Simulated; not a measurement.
# Sr2Se2Bi2, a composed functional: a self-consistent calculation at fixed positions

Program: an electronic-structure code (development build), plane waves with its own PAW datasets. The cell is a known structure type with other elements put in, at an estimated volume, with no exact symmetry. It was generated, and needn't be a real material.

## Input

Lengths are in Å, energies in eV and positions fractional. Keys for the starting density, mixing and convergence are left out.

```yaml
crystal:
  lattice:
    - [2.52906034, 4.28485274, -0.02752761]
    - [-2.50996313, 4.27382752, -0.03678667]
    - [0.01675398, -0.06719364, 9.04244408]
  atoms:
    - { symbol: Sr, position: [0.342799, 0.262949, 0.247648] }
    - { symbol: Sr, position: [0.714397, 0.670608, 0.762062] }
    - { symbol: Se, position: [0.974625, 0.009562, 0.99705] }
    - { symbol: Se, position: [0.970493, 0.026051, 0.486009] }
    - { symbol: Bi, position: [0.359234, 0.35841, 0.734076] }
    - { symbol: Bi, position: [0.632687, 0.619599, 0.248788] }
kpoints:
  mp_grid: { grid: [4, 4, 2], shift: [0.0, 0.0, 0.0] }
magnetization:
  spin_polarized: false
scf:
  occupations: { method: fermi_dirac }
  lower_state_search: "off"
hamiltonian:
  pseudopotentials: { kind: paw }
  xc:
    exchange: { pbe: { weight: 1.0, kappa: 0.823, mu: 0.2782 } }
    correlation: pbe
basis:
  ecutwfc: 420
```

## Result

- Free energy: -43148.9090 eV per cell, -7191.4848 eV per atom (its zero depends on the PAW datasets)
- Energy extrapolated to zero smearing: -43148.8096 eV per cell
- Valence electrons: 82
- k-points at the start of the run: 20
- Spin: not polarised

Electrons near each atom are the smooth valence density's integral over a sphere (radii in Å: Sr 1.40, Se 1.40, Bi 1.40). The spheres may overlap, only waves up to 11 Å⁻¹ are summed, and the values aren't ionic charges.

| Atom | Electrons |
|---|---|
| Sr 1 | 8.20 |
| Sr 2 | 8.19 |
| Se 3 | 14.77 |
| Se 4 | 14.73 |
| Bi 5 | 12.98 |
| Bi 6 | 12.97 |

Long-wave Fourier components of the smooth valence density, as its integral over the cell times exp(-iG·r), in electrons:

| h k l | d, Å | Re | Im |
|---|---|---|---|
| 0 0 1 | 9.042 | -0.41 | -1.14 |
| 0 0 2 | 4.521 | -8.87 | 1.28 |
| 1 0 0 | 4.351 | 6.89 | 5.04 |
| 0 1 0 | 4.334 | 7.89 | -4.70 |
| 1 1 0 | 4.279 | 14.0 | 1.11 |
| 1 0 -1 | 3.927 | -3.97 | -0.66 |
| 0 1 -1 | 3.925 | -2.69 | 4.63 |
| 1 0 1 | 3.914 | 5.09 | 2.46 |
| 0 1 1 | 3.892 | 3.83 | 0.22 |
| 1 1 -1 | 3.890 | 11.8 | 2.19 |
| 1 1 1 | 3.845 | -12.2 | -2.79 |
| 0 1 -2 | 3.146 | 37.6 | -4.38 |
| 1 0 -2 | 3.142 | 38.9 | -0.03 |
| 1 1 -2 | 3.131 | 29.3 | -0.40 |

This state isn't known to be the ground state.
